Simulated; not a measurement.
# Ag, PBE: a self-consistent calculation at fixed positions

Program: an electronic-structure code (development build), plane waves with its own PAW datasets. The system is an isolated atom, molecule or cluster in a periodic box.

## Input

Lengths are in Å, energies in eV and positions fractional. Keys for the starting density, mixing and convergence are left out.

```yaml
crystal:
  lattice:
    - [10.453574, 0.0, 0.0]
    - [0.0, 10.110217, 0.0]
    - [0.0, 0.0, 11.648877]
  atoms:
    - { symbol: Ag, position: [0.779899, 0.597441, 0.679019] }
kpoints:
  mp_grid: { grid: [1, 1, 1], shift: [0.0, 0.0, 0.0] }
magnetization:
  spin_polarized: false
scf:
  occupations: { method: fermi_dirac }
  lower_state_search: "off"
hamiltonian:
  pseudopotentials: { kind: paw }
  xc: pbe
basis:
  ecutwfc: 420
```

## Result

- Free energy: -7587.9777 eV per cell, -7587.9777 eV per atom (its zero depends on the PAW datasets)
- Energy extrapolated to zero smearing: -7587.9084 eV per cell
- Valence electrons: 19
- k-points at the start of the run: 1
- Spin: not polarised

Electrons near each atom are the smooth valence density's integral over a sphere (radii in Å: Ag 1.40). The spheres may overlap, only waves up to 11 Å⁻¹ are summed, and the values aren't ionic charges.

| Atom | Electrons |
|---|---|
| Ag 1 | 17.79 |

Long-wave Fourier components of the smooth valence density, as its integral over the cell times exp(-iG·r), in electrons:

| h k l | d, Å | Re | Im |
|---|---|---|---|
| 0 0 1 | 11.649 | -7.94 | 16.6 |
| 1 0 0 | 10.454 | 3.41 | 17.9 |
| 0 1 0 | 10.110 | -14.9 | 10.5 |
| 1 0 1 | 7.780 | -17.1 | -4.52 |
| 1 0 -1 | 7.780 | 14.3 | -10.5 |
| 0 1 1 | 7.636 | -2.92 | -17.4 |
| 0 1 -1 | 7.636 | 15.4 | 8.67 |
| 1 1 0 | 7.267 | -12.6 | -12.2 |
| 1 -1 0 | 7.267 | 7.23 | -16.0 |
| 1 1 1 | 6.166 | 16.0 | -5.91 |
| 1 1 -1 | 6.166 | -5.43 | 16.1 |
| 1 -1 1 | 6.166 | 11.0 | 13.0 |
| 1 -1 -1 | 6.166 | -17.0 | 0.37 |
| 0 0 2 | 5.824 | -10.6 | -13.1 |

This state isn't known to be the ground state.
